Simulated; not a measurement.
# NaCs2Be6, a composed functional: a self-consistent calculation at fixed positions

Program: an electronic-structure code (development build), plane waves with its own PAW datasets. The cell is a known structure type with other elements put in, at an estimated volume. It was generated, and needn't be a real material.

## Input

Lengths are in Å, energies in eV and positions fractional. Keys for the starting density, mixing and convergence are left out.

```yaml
crystal:
  lattice:
    - [3.17845, 5.505233, 0.0]
    - [-3.17845, 5.505233, 0.0]
    - [0.0, 0.0, 5.12876]
  atoms:
    - { symbol: Na, position: [0.0, 0.0, 0.0] }
    - { symbol: Cs, position: [0.3333, 0.3334, 0.7298] }
    - { symbol: Cs, position: [0.6667, 0.6666, 0.2702] }
    - { symbol: Be, position: [0.1677, 0.6646, 0.2406] }
    - { symbol: Be, position: [0.1677, 0.1677, 0.2406] }
    - { symbol: Be, position: [0.6646, 0.1677, 0.2406] }
    - { symbol: Be, position: [0.8323, 0.3354, 0.7594] }
    - { symbol: Be, position: [0.3354, 0.8323, 0.7594] }
    - { symbol: Be, position: [0.8323, 0.8323, 0.7594] }
kpoints:
  mp_grid: { grid: [3, 3, 4], shift: [0.0, 0.0, 0.0] }
magnetization:
  spin_polarized: false
scf:
  occupations: { method: fermi_dirac }
  lower_state_search: "off"
hamiltonian:
  pseudopotentials: { kind: paw }
  xc: { exchange: { rpw86: 0.25, rpbe: 0.75 }, correlation: pbe }
basis:
  ecutwfc: 420
```

## Result

- Free energy: -13419.3795 eV per cell, -1491.0422 eV per atom (its zero depends on the PAW datasets)
- Energy extrapolated to zero smearing: -13419.2936 eV per cell
- Valence electrons: 39
- k-points at the start of the run: 14
- Spin: not polarised

Electrons near each atom are the smooth valence density's integral over a sphere (radii in Å: Na 1.40, Cs 1.40, Be 1.31). The spheres may overlap, only waves up to 11 Å⁻¹ are summed, and the values aren't ionic charges.

| Atom | Electrons |
|---|---|
| Na 1 | 9.03 |
| Cs 2 | 6.78 |
| Cs 3 | 6.78 |
| Be 4 | 1.34 |
| Be 5 | 1.34 |
| Be 6 | 1.34 |
| Be 7 | 1.34 |
| Be 8 | 1.34 |
| Be 9 | 1.34 |

Long-wave Fourier components of the smooth valence density, as its integral over the cell times exp(-iG·r), in electrons:

| h k l | d, Å | Re | Im |
|---|---|---|---|
| 0 1 0 | 5.505 | 3.01 | 0.00 |
| 1 1 0 | 5.505 | 3.02 | 0.00 |
| 1 0 0 | 5.505 | 3.02 | 0.00 |
| 0 0 1 | 5.129 | 6.89 | 0.00 |
| 0 1 1 | 3.753 | 13.7 | 0.00 |
| 0 1 -1 | 3.753 | 1.81 | 0.00 |
| 1 0 1 | 3.753 | 13.7 | 0.00 |
| 1 0 -1 | 3.753 | 1.81 | 0.00 |
| 1 1 1 | 3.753 | 1.81 | 0.00 |
| 1 1 -1 | 3.753 | 13.7 | 0.00 |
| 1 2 0 | 3.178 | 12.4 | 0.00 |
| 1 -1 0 | 3.178 | 12.4 | 0.00 |
| 2 1 0 | 3.178 | 12.4 | 0.00 |
| 0 2 0 | 2.753 | 2.87 | 0.00 |

This state isn't known to be the ground state.
